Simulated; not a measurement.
# I2Co2Ca4, r2SCAN: a self-consistent calculation at fixed positions

Program: an electronic-structure code (development build), plane waves with its own PAW datasets. The cell is a known structure type with other elements put in, then strained and with its atoms displaced. It was generated, and needn't be a real material.

## Input

Lengths are in Å, energies in eV and positions fractional. Keys for the starting density, mixing and convergence are left out.

```yaml
crystal:
  lattice:
    - [1.9714, 3.37177, 0.010746]
    - [-1.982874, 3.378394, 0.048364]
    - [-0.215223, 0.195248, 22.212205]
  atoms:
    - { symbol: I, position: [0.303215, 0.369601, 0.746034] }
    - { symbol: I, position: [0.66964, 0.691031, 0.256871] }
    - { symbol: Co, position: [0.030437, 0.939655, 0.996422] }
    - { symbol: Co, position: [0.078918, 0.011187, 0.508475] }
    - { symbol: Ca, position: [0.307943, 0.343546, 0.090079] }
    - { symbol: Ca, position: [0.705858, 0.605096, 0.572489] }
    - { symbol: Ca, position: [0.343057, 0.367125, 0.423628] }
    - { symbol: Ca, position: [0.589615, 0.717682, 0.915596] }
kpoints:
  mp_grid: { grid: [5, 5, 1], shift: [0.5, 0.5, 0.5] }
magnetization:
  spin_polarized: false
scf:
  occupations: { method: fermi_dirac }
  lower_state_search: "off"
hamiltonian:
  pseudopotentials: { kind: paw }
  xc: r2scan
basis:
  ecutwfc: 500
```

## Result

- Free energy: -32603.0813 eV per cell, -4075.3852 eV per atom (its zero depends on the PAW datasets)
- Energy extrapolated to zero smearing: -32602.9113 eV per cell
- Valence electrons: 108
- k-points at the start of the run: 13
- Spin: not polarised

Electrons near each atom are the smooth valence density's integral over a sphere (radii in Å: I 1.40, Co 1.39, Ca 1.40). The spheres may overlap, only waves up to 11 Å⁻¹ are summed, and the values aren't ionic charges.

| Atom | Electrons |
|---|---|
| I 1 | 15.01 |
| I 2 | 15.02 |
| Co 3 | 16.21 |
| Co 4 | 16.42 |
| Ca 5 | 8.33 |
| Ca 6 | 8.55 |
| Ca 7 | 8.37 |
| Ca 8 | 8.41 |

Long-wave Fourier components of the smooth valence density, as its integral over the cell times exp(-iG·r), in electrons:

| h k l | d, Å | Re | Im |
|---|---|---|---|
| 0 0 1 | 22.207 | -1.91 | 0.79 |
| 0 0 2 | 11.103 | 20.3 | -0.47 |
| 0 0 3 | 7.402 | -0.85 | 3.59 |
| 0 0 4 | 5.552 | 46.1 | -2.54 |
| 0 0 5 | 4.441 | -7.39 | 7.53 |
| 0 0 6 | 3.701 | -21.4 | -0.71 |
| 0 1 0 | 3.416 | 0.64 | 6.47 |
| 1 0 0 | 3.407 | 3.54 | -11.4 |
| 0 1 1 | 3.389 | 12.5 | 5.59 |
| 1 1 0 | 3.375 | 2.71 | -3.95 |
| 1 0 -1 | 3.371 | -11.1 | -1.14 |
| 0 1 -1 | 3.364 | -5.49 | 8.82 |
| 1 0 1 | 3.364 | 10.9 | 2.95 |
| 1 1 1 | 3.345 | -6.43 | 12.2 |

This state isn't known to be the ground state.
